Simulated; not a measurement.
# O3PdSr2, a composed functional: a self-consistent calculation at fixed positions

Program: an electronic-structure code (development build), plane waves with its own PAW datasets. The cell is strained, with displaced atoms. It was generated, and needn't be a real material.

## Input

Lengths are in Å, energies in eV and positions fractional. Keys for the starting density, mixing and convergence are left out.

```yaml
crystal:
  lattice:
    - [0.01124, 3.59424, -0.02832]
    - [4.01153, 0.012656, 0.00041]
    - [2.010724, 1.85485, -6.394091]
  atoms:
    - { symbol: O, position: [0.973431, 0.49764, 0.005087] }
    - { symbol: Pd, position: [0.00378, 0.99922, 0.002016], spin: 1.0 }
    - { symbol: O, position: [0.179816, 0.142206, 0.68316] }
    - { symbol: O, position: [0.851987, 0.858393, 0.288628] }
    - { symbol: Sr, position: [0.3611, 0.373113, 0.284967] }
    - { symbol: Sr, position: [0.676893, 0.668268, 0.710622] }
kpoints:
  mp_grid: { grid: [3, 3, 2], shift: [0, 0, 0] }
magnetization:
  spin_polarized: true
scf:
  occupations: { method: fermi_dirac }
hamiltonian:
  pseudopotentials: { kind: paw }
  xc:
    exchange: pbe
    correlation: pbe
    exx: { coeff: 0.331, omega: 0.199 }
basis:
  ecutwfc: 420
```

## Result

The hybrid ran on the mesh above. Its free energy and density were then corrected to a 5×5×3 mesh, by adding the change that a PBE run showed between the two meshes.

- Free energy: -15777.6089 eV per cell, -2629.6015 eV per atom (its zero depends on the PAW datasets)
- Valence electrons: 56
- k-points at the start of the run: 10
- Spin: collinear, with every site's spin moment under 0.01 μB

Electrons near each atom are the smooth valence density's integral over a sphere (radii in Å: O 0.95, Pd 1.40, Sr 1.40). The spheres may overlap, only waves up to 11 Å⁻¹ are summed, and the values aren't ionic charges.

| Atom | Electrons |
|---|---|
| O 1 | 5.77 |
| Pd 2 | 17.98 |
| O 3 | 5.69 |
| O 4 | 5.77 |
| Sr 5 | 8.09 |
| Sr 6 | 8.06 |

Long-wave Fourier components of the smooth valence density, as the integral over the cell of the density times exp(-iG·r), in electrons:

| h k l | d, Å | Re | Im |
|---|---|---|---|
| 0 0 1 | 6.380 | 14.4 | -0.76 |
| 0 1 0 | 3.827 | 7.84 | 0.87 |
| 0 1 1 | 3.826 | 6.32 | 1.40 |
| 1 0 1 | 3.474 | 16.6 | 0.95 |
| 1 0 0 | 3.445 | 16.7 | 0.69 |
| 0 0 2 | 3.190 | 0.44 | -2.17 |
| 0 1 -1 | 2.919 | 6.60 | -0.44 |
| 0 1 2 | 2.918 | 6.26 | -2.36 |
| 1 0 2 | 2.767 | 14.1 | -1.35 |
| 1 0 -1 | 2.724 | 14.2 | 1.26 |
| 1 1 1 | 2.685 | 22.5 | -2.94 |
| 1 -1 0 | 2.668 | 22.5 | -1.68 |
| 1 1 2 | 2.485 | 2.48 | -0.91 |
| 1 -1 1 | 2.472 | 3.00 | -0.91 |

This state isn't known to be the ground state.
